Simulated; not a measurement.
# UYO4, PBE: a self-consistent calculation at fixed positions

Program: an electronic-structure code (development build), plane waves with its own PAW datasets. The cell matches entry 1528340 of the Crystallography Open Database, at 1.032 times its volume per atom.

## Input

Lengths are in Å, energies in eV and positions fractional. Keys for the starting density, mixing and convergence are left out.

```yaml
crystal:
  lattice:
    - [2.653391, 2.845373, 0.0]
    - [2.653391, -2.845373, 0.0]
    - [0.0, 0.0, -5.576567]
  atoms:
    - { symbol: U, position: [0.0, 0.0, 0.0] }
    - { symbol: "Y", position: [0.5, 0.5, 0.5] }
    - { symbol: O, position: [0.5, 0.0, 0.75] }
    - { symbol: O, position: [0.0, 0.5, 0.25] }
    - { symbol: O, position: [0.5, 0.0, 0.25] }
    - { symbol: O, position: [0.0, 0.5, 0.75] }
kpoints:
  mp_grid: { grid: [5, 5, 3], shift: [0.0, 0.0, 0.0] }
magnetization:
  spin_polarized: false
scf:
  occupations: { method: fermi_dirac }
  lower_state_search: "off"
hamiltonian:
  pseudopotentials: { kind: paw }
  xc: pbe
basis:
  ecutwfc: 420
```

## Result

- Free energy: -20218.9034 eV per cell, -3369.8172 eV per atom (its zero depends on the PAW datasets)
- Energy extrapolated to zero smearing: -20218.7792 eV per cell
- Valence electrons: 49
- k-points at the start of the run: 18
- Spin: not polarised

Electrons near each atom are the smooth valence density's integral over a sphere (radii in Å: U 1.40, Y 1.40, O 0.95). The spheres may overlap, only waves up to 11 Å⁻¹ are summed, and the values aren't ionic charges.

| Atom | Electrons |
|---|---|
| U 1 | 10.75 |
| Y 2 | 8.86 |
| O 3 | 5.66 |
| O 4 | 5.66 |
| O 5 | 5.66 |
| O 6 | 5.66 |

Long-wave Fourier components of the smooth valence density, as the integral over the cell of the density times exp(-iG·r), in electrons:

| h k l | d, Å | Re | Im |
|---|---|---|---|
| 0 0 1 | 5.577 | 1.77 | 0.00 |
| 0 1 0 | 3.881 | 0.87 | 0.00 |
| 1 0 0 | 3.881 | 0.87 | 0.00 |
| 0 1 1 | 3.186 | 11.6 | 0.00 |
| 0 1 -1 | 3.186 | 11.6 | 0.00 |
| 1 0 1 | 3.186 | 11.6 | 0.00 |
| 1 0 -1 | 3.186 | 11.6 | 0.00 |
| 1 -1 0 | 2.845 | -7.68 | 0.00 |
| 0 0 2 | 2.788 | -7.72 | 0.00 |
| 1 1 0 | 2.653 | -7.71 | 0.00 |
| 1 -1 1 | 2.534 | -0.34 | 0.00 |
| 1 -1 -1 | 2.534 | -0.34 | 0.00 |
| 1 1 1 | 2.396 | -0.49 | 0.00 |
| 1 1 -1 | 2.396 | -0.49 | 0.00 |

This state isn't known to be the ground state.
